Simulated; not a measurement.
# Se8Mn2As4, a composed functional: a self-consistent calculation at fixed positions

Program: an electronic-structure code (development build), plane waves with its own PAW datasets. The cell is a known structure type with other elements put in, then strained and with its atoms displaced. It was generated, and needn't be a real material.

## Input

Lengths are in Å, energies in eV and positions fractional. Keys for the starting density, mixing and convergence are left out.

```yaml
crystal:
  lattice:
    - [0.04065, 5.737335, 5.79477]
    - [5.690718, -0.003866, 5.839285]
    - [5.630485, 5.721618, 0.056367]
  atoms:
    - { symbol: Se, position: [0.373097, 0.373325, 0.356179] }
    - { symbol: Se, position: [0.377542, 0.878536, 0.890872] }
    - { symbol: Se, position: [0.38886, 0.320653, 0.915201] }
    - { symbol: Se, position: [0.88363, 0.366049, 0.889138] }
    - { symbol: Se, position: [0.879745, 0.425772, 0.334256] }
    - { symbol: Se, position: [0.858889, 0.863923, 0.895736] }
    - { symbol: Se, position: [0.389844, 0.902962, 0.298503] }
    - { symbol: Se, position: [0.857668, 0.864984, 0.388215] }
    - { symbol: Mn, position: [0.992936, 0.00883, 0.001131] }
    - { symbol: Mn, position: [0.279301, 0.268373, 0.26095] }
    - { symbol: As, position: [0.637218, 0.598763, 0.644608] }
    - { symbol: As, position: [0.136904, 0.617837, 0.614989] }
    - { symbol: As, position: [0.642205, 0.606124, 0.117828] }
    - { symbol: As, position: [0.600306, 0.128402, 0.645066] }
kpoints:
  mp_grid: { grid: [3, 3, 3], shift: [0.5, 0.5, 0.0] }
magnetization:
  spin_polarized: false
scf:
  occupations: { method: fermi_dirac, width: 0.0952 }
  lower_state_search: "off"
hamiltonian:
  pseudopotentials: { kind: paw }
  xc: { exchange: r2scan, correlation: pbe }
basis:
  ecutwfc: 500
```

## Result

- Free energy: -71076.7680 eV per cell, -5076.9120 eV per atom (its zero depends on the PAW datasets)
- Energy extrapolated to zero smearing: -71076.5862 eV per cell
- Valence electrons: 218
- k-points at the start of the run: 14
- Spin: not polarised

Electrons near each atom are the smooth valence density's integral over a sphere (radii in Å: Se 1.40, Mn 1.40, As 1.40). The spheres may overlap, only waves up to 11 Å⁻¹ are summed, and the values aren't ionic charges.

| Atom | Electrons |
|---|---|
| Se 1 | 15.42 |
| Se 2 | 14.88 |
| Se 3 | 14.98 |
| Se 4 | 14.94 |
| Se 5 | 14.88 |
| Se 6 | 14.83 |
| Se 7 | 14.83 |
| Se 8 | 14.83 |
| Mn 9 | 14.17 |
| Mn 10 | 14.94 |
| As 11 | 13.46 |
| As 12 | 13.47 |
| As 13 | 13.68 |
| As 14 | 13.53 |

Long-wave Fourier components of the smooth valence density, as its integral over the cell times exp(-iG·r), in electrons:

| h k l | d, Å | Re | Im |
|---|---|---|---|
| 0 1 0 | 6.646 | -7.56 | 0.61 |
| 1 1 1 | 6.639 | -0.89 | -9.31 |
| 1 0 0 | 6.577 | -11.4 | 8.71 |
| 0 0 1 | 6.553 | 10.7 | -5.20 |
| 1 1 0 | 5.788 | -17.4 | 4.24 |
| 1 0 1 | 5.731 | -8.42 | 3.96 |
| 0 1 1 | 5.640 | 8.26 | 1.70 |
| 2 1 1 | 4.077 | 22.0 | -2.13 |
| 1 2 1 | 4.075 | 20.5 | -9.30 |
| 0 1 -1 | 4.068 | 26.2 | -7.98 |
| 1 -1 0 | 4.027 | 22.8 | -13.2 |
| 1 1 2 | 4.013 | 20.0 | 0.91 |
| 1 0 -1 | 4.004 | 22.0 | -0.56 |
| 2 2 1 | 3.497 | 22.0 | -26.2 |

This state isn't known to be the ground state.
